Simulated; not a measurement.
# S2Ni2O2, PBE +U: a self-consistent calculation at fixed positions

Program: an electronic-structure code (development build), plane waves with its own PAW datasets. The cell is a known structure type with other elements put in, then strained and with its atoms displaced. It was generated, and needn't be a real material.

## Input

Lengths are in Å, energies in eV and positions fractional. Keys for the starting density, mixing and convergence are left out.

```yaml
crystal:
  lattice:
    - [3.445131, -0.025476, -0.016636]
    - [-0.025476, 3.322777, -0.039652]
    - [-0.03042, -0.072507, 6.213061]
  atoms:
    - { symbol: S, position: [0.246951, 0.246904, 0.167629] }
    - { symbol: S, position: [0.73255, 0.743792, 0.823601] }
    - { symbol: Ni, position: [0.256574, 0.260907, 0.637903], spin: 2.0 }
    - { symbol: Ni, position: [0.753009, 0.732302, 0.368721], spin: -2.0 }
    - { symbol: O, position: [0.748971, 0.241107, 0.005856] }
    - { symbol: O, position: [0.243856, 0.73662, 0.004097] }
kpoints:
  mp_grid: { grid: [5, 5, 3], shift: [0.0, 0.0, 0.0] }
magnetization:
  spin_polarized: true
scf:
  occupations: { method: tetrahedron }
hamiltonian:
  pseudopotentials: { kind: paw }
  xc: pbe
  hubbard:
    projectors: all-electron-ortho-atomic
    sites:
      - { species: Ni, l: d, u_eff: 4.23 }
      - { species: O, l: p, u_eff: 1.59 }
basis:
  ecutwfc: 420
```

## Result

- Free energy: -14602.5759 eV per cell, -2433.7627 eV per atom (its zero depends on the PAW datasets)
- Valence electrons: 60
- k-points at the start of the run: 38
- Spin: collinear
- Total spin moment of the cell: about 0.0 μB

Electrons near each atom are the smooth valence density's integral over a sphere (radii in Å: S 1.32, Ni 1.38, O 0.95). The spheres may overlap, only waves up to 11 Å⁻¹ are summed, and the values aren't ionic charges. The spin moments are the program's own, from other spheres that don't overlap.

| Atom | Electrons | Spin moment, μB |
|---|---|---|
| S 1 | 5.48 | 0.03 |
| S 2 | 5.37 | -0.01 |
| Ni 3 | 17.15 | 0.98 |
| Ni 4 | 17.12 | -0.98 |
| O 5 | 5.67 | 0.00 |
| O 6 | 5.67 | 0.00 |

Long-wave Fourier components of the smooth valence density, as its integral over the cell times exp(-iG·r), in electrons:

| h k l | d, Å | Re | Im |
|---|---|---|---|
| 0 0 1 | 6.212 | -6.53 | 0.27 |
| 1 0 0 | 3.445 | -0.45 | -0.01 |
| 0 1 0 | 3.322 | -2.75 | 0.01 |
| 0 0 2 | 3.106 | 2.55 | -0.56 |
| 1 0 -1 | 3.025 | -15.8 | 0.43 |
| 1 0 1 | 3.000 | 16.2 | -1.46 |
| 0 1 -1 | 2.959 | -14.3 | -0.82 |
| 0 1 1 | 2.901 | 17.1 | -0.21 |
| 1 -1 0 | 2.410 | 19.6 | -0.80 |
| 1 1 0 | 2.373 | -19.2 | 0.62 |
| 1 0 -2 | 2.318 | 25.7 | 0.28 |
| 0 1 -2 | 2.296 | 25.5 | 1.44 |
| 1 0 2 | 2.295 | -24.8 | 1.41 |
| 1 -1 1 | 2.254 | -22.4 | 1.70 |

This state isn't known to be the ground state.
